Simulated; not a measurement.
# KRu4H8, r2SCAN: a self-consistent calculation at fixed positions

Program: an electronic-structure code (development build), plane waves with its own PAW datasets. The cell is a known structure type with other elements put in, at an estimated volume. It was generated, and needn't be a real material.

## Input

Lengths are in Å, energies in eV and positions fractional. Keys for the starting density, mixing and convergence are left out.

```yaml
crystal:
  lattice:
    - [0.0, 0.0, 3.084019]
    - [4.858979, -4.858979, 1.542009]
    - [4.858979, 4.858979, -1.542009]
  atoms:
    - { symbol: K, position: [0.5, 0.0, 0.0] }
    - { symbol: Ru, position: [0.16757, 0.18266, 0.5178] }
    - { symbol: Ru, position: [0.35023, 0.4822, 0.18266] }
    - { symbol: Ru, position: [0.83243, 0.81734, 0.4822] }
    - { symbol: Ru, position: [0.64977, 0.5178, 0.81734] }
    - { symbol: H, position: [0.19834, 0.95073, 0.34741] }
    - { symbol: H, position: [0.14907, 0.65259, 0.95073] }
    - { symbol: H, position: [0.80166, 0.04927, 0.65259] }
    - { symbol: H, position: [0.85093, 0.34741, 0.04927] }
    - { symbol: H, position: [0.15802, 0.38716, 0.7032] }
    - { symbol: H, position: [0.54518, 0.2968, 0.38716] }
    - { symbol: H, position: [0.84198, 0.61284, 0.2968] }
    - { symbol: H, position: [0.45482, 0.7032, 0.61284] }
kpoints:
  mp_grid: { grid: [6, 3, 3], shift: [0.5, 0.0, 0.0] }
magnetization:
  spin_polarized: false
scf:
  occupations: { method: fermi_dirac }
  lower_state_search: "off"
hamiltonian:
  pseudopotentials: { kind: paw }
  xc: r2scan
basis:
  ecutwfc: 500
```

## Result

- Free energy: -25228.5188 eV per cell, -1940.6553 eV per atom (its zero depends on the PAW datasets)
- Energy extrapolated to zero smearing: -25228.3536 eV per cell
- Valence electrons: 81
- k-points at the start of the run: 27
- Spin: not polarised

Electrons near each atom are the smooth valence density's integral over a sphere (radii in Å: K 1.40, Ru 1.40, H 0.66). The spheres may overlap, only waves up to 11 Å⁻¹ are summed, and the values aren't ionic charges.

| Atom | Electrons |
|---|---|
| K 1 | 7.83 |
| Ru 2 | 14.87 |
| Ru 3 | 14.87 |
| Ru 4 | 14.87 |
| Ru 5 | 14.87 |
| H 6 | 0.63 |
| H 7 | 0.63 |
| H 8 | 0.63 |
| H 9 | 0.63 |
| H 10 | 0.66 |
| H 11 | 0.66 |
| H 12 | 0.66 |
| H 13 | 0.66 |

Long-wave Fourier components of the smooth valence density, as its integral over the cell times exp(-iG·r), in electrons:

| h k l | d, Å | Re | Im |
|---|---|---|---|
| 0 0 1 | 6.872 | -10.3 | 0.00 |
| 0 1 0 | 6.872 | -10.3 | 0.00 |
| 0 1 1 | 4.859 | -15.5 | 0.00 |
| 0 1 -1 | 4.859 | -15.5 | 0.00 |
| 0 0 2 | 3.436 | 11.8 | 0.00 |
| 0 2 0 | 3.436 | 11.8 | 0.00 |
| 0 1 2 | 3.073 | 19.7 | 0.00 |
| 0 1 -2 | 3.073 | 31.3 | 0.00 |
| 0 2 1 | 3.073 | 31.3 | 0.00 |
| 0 2 -1 | 3.073 | 19.7 | 0.00 |
| 1 0 0 | 2.939 | -6.14 | 0.00 |
| 1 0 -1 | 2.939 | -6.14 | 0.00 |
| 1 1 0 | 2.939 | -6.14 | 0.00 |
| 1 1 -1 | 2.939 | -6.14 | 0.00 |

This state isn't known to be the ground state.
